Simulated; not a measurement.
# Ag6Sn2, r2SCAN: a self-consistent calculation at fixed positions

Program: an electronic-structure code (development build), plane waves with its own PAW datasets. The cell is strained, with displaced atoms. It was generated, and needn't be a real material.

## Input

Lengths are in Å, energies in eV and positions fractional. Keys for the starting density, mixing and convergence are left out.

```yaml
crystal:
  lattice:
    - [5.892208, 0.03934, 0.016602]
    - [0.03151, 4.782167, -0.03251]
    - [0.014422, -0.035258, 5.227003]
  atoms:
    - { symbol: Ag, position: [0.059077, 0.120905, 0.653491] }
    - { symbol: Ag, position: [0.427238, 0.153131, 0.67231] }
    - { symbol: Ag, position: [0.506588, 0.804998, 0.383952] }
    - { symbol: Ag, position: [0.048064, 0.732045, 0.351876] }
    - { symbol: Ag, position: [0.219322, 0.724611, 0.815433] }
    - { symbol: Ag, position: [0.751226, 0.301392, 0.143169] }
    - { symbol: Sn, position: [0.275112, 0.293438, 0.185177] }
    - { symbol: Sn, position: [0.790987, 0.779839, 0.824793] }
kpoints:
  mp_grid: { grid: [3, 4, 4], shift: [0.0, 0.0, 0.5] }
magnetization:
  spin_polarized: false
scf:
  occupations: { method: fermi_dirac }
  lower_state_search: "off"
hamiltonian:
  pseudopotentials: { kind: paw }
  xc: r2scan
basis:
  ecutwfc: 500
```

## Result

- Free energy: -57694.9647 eV per cell, -7211.8706 eV per atom (its zero depends on the PAW datasets)
- Energy extrapolated to zero smearing: -57694.9305 eV per cell
- Valence electrons: 142
- k-points at the start of the run: 24
- Spin: not polarised

Electrons near each atom are the smooth valence density's integral over a sphere (radii in Å: Ag 1.40, Sn 1.40). The spheres may overlap, only waves up to 11 Å⁻¹ are summed, and the values aren't ionic charges.

| Atom | Electrons |
|---|---|
| Ag 1 | 18.86 |
| Ag 2 | 18.74 |
| Ag 3 | 18.33 |
| Ag 4 | 18.34 |
| Ag 5 | 18.53 |
| Ag 6 | 18.05 |
| Sn 7 | 12.38 |
| Sn 8 | 12.43 |

Long-wave Fourier components of the smooth valence density, as the integral over the cell of the density times exp(-iG·r), in electrons:

| h k l | d, Å | Re | Im |
|---|---|---|---|
| 1 0 0 | 5.892 | 4.34 | -17.8 |
| 0 0 1 | 5.227 | -12.7 | 5.75 |
| 0 1 0 | 4.782 | 15.8 | 7.65 |
| 1 0 1 | 3.921 | 17.1 | 16.5 |
| 1 0 -1 | 3.899 | -11.7 | 7.83 |
| 1 1 0 | 3.737 | 0.59 | 3.16 |
| 1 -1 0 | 3.689 | -7.99 | -12.7 |
| 0 1 -1 | 3.552 | -14.7 | -28.4 |
| 0 1 1 | 3.504 | -17.3 | 9.33 |
| 1 1 -1 | 3.050 | 11.3 | 9.50 |
| 1 -1 1 | 3.034 | -0.91 | 10.8 |
| 1 1 1 | 3.030 | 9.19 | 4.82 |
| 1 -1 -1 | 2.994 | -10.1 | -13.6 |
| 2 0 0 | 2.946 | 0.85 | -4.79 |

This state isn't known to be the ground state.
